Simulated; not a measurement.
# BiF, r2SCAN: a self-consistent calculation at fixed positions

Program: an electronic-structure code (development build), plane waves with its own PAW datasets. The cell is a known structure type with other elements put in, at an estimated volume. It was generated, and needn't be a real material.

## Input

Lengths are in Å, energies in eV and positions fractional. Keys for the starting density, mixing and convergence are left out.

```yaml
crystal:
  lattice:
    - [0.0, 2.799466, 2.799466]
    - [2.799466, 0.0, 2.799466]
    - [2.799466, 2.799466, 0.0]
  atoms:
    - { symbol: Bi, position: [0.0, 0.0, 0.0] }
    - { symbol: F, position: [0.5, 0.5, 0.5] }
kpoints:
  mp_grid: { grid: [6, 6, 6], shift: [0.0, 0.0, 0.0] }
magnetization:
  spin_polarized: false
scf:
  occupations: { method: fermi_dirac }
  lower_state_search: "off"
hamiltonian:
  pseudopotentials: { kind: paw }
  xc: r2scan
basis:
  ecutwfc: 500
```

## Result

- Free energy: -13219.6535 eV per cell, -6609.8268 eV per atom (its zero depends on the PAW datasets)
- Energy extrapolated to zero smearing: -13219.6430 eV per cell
- Valence electrons: 22
- k-points at the start of the run: 16
- Spin: not polarised

Electrons near each atom are the smooth valence density's integral over a sphere (radii in Å: Bi 1.40, F 0.96). The spheres may overlap, only waves up to 11 Å⁻¹ are summed, and the values aren't ionic charges.

| Atom | Electrons |
|---|---|
| Bi 1 | 12.50 |
| F 2 | 6.65 |

Long-wave Fourier components of the smooth valence density, as its integral over the cell times exp(-iG·r), in electrons:

| h k l | d, Å | Re | Im |
|---|---|---|---|
| 0 0 1 | 3.232 | 2.71 | 0.00 |
| 0 1 0 | 3.232 | 2.71 | 0.00 |
| 1 0 0 | 3.232 | 2.71 | 0.00 |
| 1 1 1 | 3.232 | 2.71 | 0.00 |
| 0 1 1 | 2.800 | 12.5 | 0.00 |
| 1 0 1 | 2.800 | 12.5 | 0.00 |
| 1 1 0 | 2.800 | 12.5 | 0.00 |
| 0 1 -1 | 1.980 | 8.30 | 0.00 |
| 1 0 -1 | 1.980 | 8.30 | 0.00 |
| 1 1 2 | 1.980 | 8.30 | 0.00 |
| 1 2 1 | 1.980 | 8.30 | 0.00 |
| 1 -1 0 | 1.980 | 8.30 | 0.00 |
| 2 1 1 | 1.980 | 8.30 | 0.00 |
| 0 1 2 | 1.688 | -0.09 | 0.00 |

This state isn't known to be the ground state.
